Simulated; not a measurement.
# Mg3NF3, a composed functional: a self-consistent calculation at fixed positions

Program: an electronic-structure code (development build), plane waves with its own PAW datasets. The cell is strained, with displaced atoms. It was generated, and needn't be a real material.

## Input

Lengths are in Å, energies in eV and positions fractional. Keys for the starting density, mixing and convergence are left out.

```yaml
crystal:
  lattice:
    - [4.31126, 0.010796, -0.07424]
    - [0.010796, 4.315743, -0.068942]
    - [-0.07424, -0.068942, 4.169172]
  atoms:
    - { symbol: Mg, position: [0.008806, 0.484993, 0.481246] }
    - { symbol: Mg, position: [0.486039, 0.971498, 0.526322] }
    - { symbol: Mg, position: [0.492291, 0.531412, 0.025154] }
    - { symbol: "N", position: [0.50304, 0.52029, 0.496434] }
    - { symbol: F, position: [0.523856, 0.001887, 0.021496] }
    - { symbol: F, position: [0.021111, 0.516809, 0.974706] }
    - { symbol: F, position: [0.965118, 0.014552, 0.550838] }
kpoints:
  mp_grid: { grid: [4, 4, 4], shift: [0.5, 0.0, 0.5] }
magnetization:
  spin_polarized: false
scf:
  occupations: { method: fermi_dirac }
  lower_state_search: "off"
hamiltonian:
  pseudopotentials: { kind: paw }
  xc: { exchange: pbe, correlation: pbe }
basis:
  ecutwfc: 420
```

## Result

- Free energy: -8589.2754 eV per cell, -1227.0393 eV per atom (its zero depends on the PAW datasets)
- Energy extrapolated to zero smearing: -8589.2754 eV per cell
- Valence electrons: 56
- k-points at the start of the run: 32
- Spin: not polarised

Electrons near each atom are the smooth valence density's integral over a sphere (radii in Å: Mg 1.40, N 1.02, F 0.96). The spheres may overlap, only waves up to 11 Å⁻¹ are summed, and the values aren't ionic charges.

| Atom | Electrons |
|---|---|
| Mg 1 | 9.47 |
| Mg 2 | 9.61 |
| Mg 3 | 9.65 |
| N 4 | 4.99 |
| F 5 | 6.76 |
| F 6 | 6.76 |
| F 7 | 6.75 |

Long-wave Fourier components of the smooth valence density, as its integral over the cell times exp(-iG·r), in electrons:

| h k l | d, Å | Re | Im |
|---|---|---|---|
| 0 1 0 | 4.314 | -6.21 | 2.88 |
| 1 0 0 | 4.309 | -6.43 | 0.02 |
| 0 0 1 | 4.166 | -6.00 | 1.13 |
| 1 1 0 | 3.055 | -8.60 | -0.84 |
| 1 0 -1 | 3.049 | -8.35 | -3.01 |
| 0 1 -1 | 3.046 | -8.26 | -1.99 |
| 1 -1 0 | 3.042 | -9.26 | 6.55 |
| 0 1 1 | 2.949 | -8.18 | 4.57 |
| 1 0 1 | 2.944 | -8.57 | 2.04 |
| 1 1 -1 | 2.522 | 2.10 | 2.73 |
| 1 -1 -1 | 2.459 | 2.24 | -0.88 |
| 1 -1 1 | 2.455 | 2.00 | -0.98 |
| 1 1 1 | 2.409 | 2.04 | 2.74 |
| 0 2 0 | 2.157 | 32.3 | -1.52 |

This state isn't known to be the ground state.
